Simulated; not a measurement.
# Br4Hg4As, LDA: a self-consistent calculation at fixed positions

Program: an electronic-structure code (development build), plane waves with its own PAW datasets. The cell is a crystal's, with a point defect. It was generated, and needn't be a real material.

## Input

Lengths are in Å, energies in eV and positions fractional. Keys for the starting density, mixing and convergence are left out.

```yaml
crystal:
  lattice:
    - [-3.060413, 0.07191, 3.101949]
    - [3.154343, -6.45709, 3.052059]
    - [2.980804, 6.427372, 3.166162]
  atoms:
    - { symbol: Br, position: [0.974787, 0.098489, 0.379956] }
    - { symbol: Br, position: [0.996373, 0.629089, 0.916232] }
    - { symbol: Br, position: [0.475775, 0.11036, 0.870219] }
    - { symbol: Br, position: [0.471396, 0.604028, 0.360505] }
    - { symbol: Hg, position: [0.992782, 0.030347, 0.021259] }
    - { symbol: Hg, position: [0.928644, 0.540129, 0.504148] }
    - { symbol: Hg, position: [0.568525, 0.970618, 0.515474] }
    - { symbol: Hg, position: [0.46201, 0.509648, 0.011415] }
    - { symbol: As, position: [0.543016, 0.773957, 0.81281] }
kpoints:
  mp_grid: { grid: [4, 3, 3], shift: [0.5, 0.5, 0.0] }
magnetization:
  spin_polarized: false
scf:
  occupations: { method: fermi_dirac }
  lower_state_search: "off"
hamiltonian:
  pseudopotentials: { kind: paw }
  xc: lda
basis:
  ecutwfc: 420
```

## Result

- Free energy: -69634.4365 eV per cell, -7737.1596 eV per atom (its zero depends on the PAW datasets)
- Energy extrapolated to zero smearing: -69634.3588 eV per cell
- Valence electrons: 123
- k-points at the start of the run: 18
- Spin: not polarised

Electrons near each atom are the smooth valence density's integral over a sphere (radii in Å: Br 1.40, Hg 1.40, As 1.40). The spheres may overlap, only waves up to 11 Å⁻¹ are summed, and the values aren't ionic charges.

| Atom | Electrons |
|---|---|
| Br 1 | 6.14 |
| Br 2 | 6.22 |
| Br 3 | 6.24 |
| Br 4 | 6.26 |
| Hg 5 | 18.67 |
| Hg 6 | 18.65 |
| Hg 7 | 18.69 |
| Hg 8 | 18.72 |
| As 9 | 13.95 |

Long-wave Fourier components of the smooth valence density, as its integral over the cell times exp(-iG·r), in electrons:

| h k l | d, Å | Re | Im |
|---|---|---|---|
| 0 1 0 | 7.252 | 2.61 | 19.9 |
| 0 0 1 | 7.205 | 6.24 | 9.93 |
| 0 1 -1 | 6.440 | 11.5 | -7.06 |
| 0 1 1 | 4.367 | -11.5 | -0.17 |
| 1 0 0 | 4.356 | -11.2 | 12.9 |
| 0 2 -1 | 3.864 | 1.13 | 7.69 |
| 0 1 -2 | 3.842 | 5.28 | -0.74 |
| 1 0 1 | 3.777 | -6.94 | -26.9 |
| 1 -1 0 | 3.745 | 6.65 | 17.8 |
| 1 1 0 | 3.723 | -3.43 | -7.86 |
| 1 0 -1 | 3.680 | -0.05 | -1.80 |
| 1 -1 1 | 3.663 | 40.6 | -5.18 |
| 0 2 0 | 3.626 | 45.3 | -20.0 |
| 0 0 2 | 3.603 | 49.4 | 12.8 |

This state isn't known to be the ground state.
